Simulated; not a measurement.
# Fe5Th, PBE: a self-consistent calculation at fixed positions

Program: an electronic-structure code (development build), plane waves with its own PAW datasets. The cell matches entry 1523005 of the Crystallography Open Database, at 0.990 times its volume per atom.

## Input

Lengths are in Å, energies in eV and positions fractional. Keys for the starting density, mixing and convergence are left out.

```yaml
crystal:
  lattice:
    - [5.103981, 0.0, 0.0]
    - [-2.551991, 4.420181, 0.0]
    - [0.0, 0.0, 4.038534]
  atoms:
    - { symbol: Fe, position: [0.3333, 0.6667, 0.0] }
    - { symbol: Fe, position: [0.6666, 0.3333, 0.0] }
    - { symbol: Fe, position: [0.5, 0.0, 0.5] }
    - { symbol: Fe, position: [0.5, 0.5, 0.5] }
    - { symbol: Fe, position: [0.0, 0.5, 0.5] }
    - { symbol: Th, position: [0.0, 0.0, 0.0] }
kpoints:
  mp_grid: { grid: [4, 4, 5], shift: [0.0, 0.0, 0.5] }
magnetization:
  spin_polarized: false
scf:
  occupations: { method: fermi_dirac }
  lower_state_search: "off"
hamiltonian:
  pseudopotentials: { kind: paw }
  xc: pbe
basis:
  ecutwfc: 420
```

## Result

- Free energy: -35634.8900 eV per cell, -5939.1483 eV per atom (its zero depends on the PAW datasets)
- Energy extrapolated to zero smearing: -35634.6027 eV per cell
- Valence electrons: 92
- k-points at the start of the run: 21
- Spin: not polarised

Electrons near each atom are the smooth valence density's integral over a sphere (radii in Å: Fe 1.40, Th 1.40). The spheres may overlap, only waves up to 11 Å⁻¹ are summed, and the values aren't ionic charges.

| Atom | Electrons |
|---|---|
| Fe 1 | 15.90 |
| Fe 2 | 15.90 |
| Fe 3 | 15.88 |
| Fe 4 | 15.87 |
| Fe 5 | 15.87 |
| Th 6 | 8.62 |

Long-wave Fourier components of the smooth valence density, as its integral over the cell times exp(-iG·r), in electrons:

| h k l | d, Å | Re | Im |
|---|---|---|---|
| 0 1 0 | 4.420 | -20.2 | 0.00 |
| 1 0 0 | 4.420 | -20.2 | 0.00 |
| 1 -1 0 | 4.420 | -20.2 | 0.00 |
| 0 0 1 | 4.038 | -6.91 | 0.00 |
| 0 1 1 | 2.982 | 3.76 | 0.00 |
| 0 1 -1 | 2.982 | 3.76 | 0.00 |
| 1 0 1 | 2.982 | 3.76 | 0.00 |
| 1 0 -1 | 2.982 | 3.76 | 0.00 |
| 1 -1 1 | 2.982 | 3.76 | 0.00 |
| 1 -1 -1 | 2.982 | 3.76 | 0.00 |
| 1 1 0 | 2.552 | 12.8 | 0.01 |
| 1 -2 0 | 2.552 | 12.8 | 0.01 |
| 2 -1 0 | 2.552 | 12.8 | 0.01 |
| 0 2 0 | 2.210 | 19.9 | 0.00 |

This state isn't known to be the ground state.
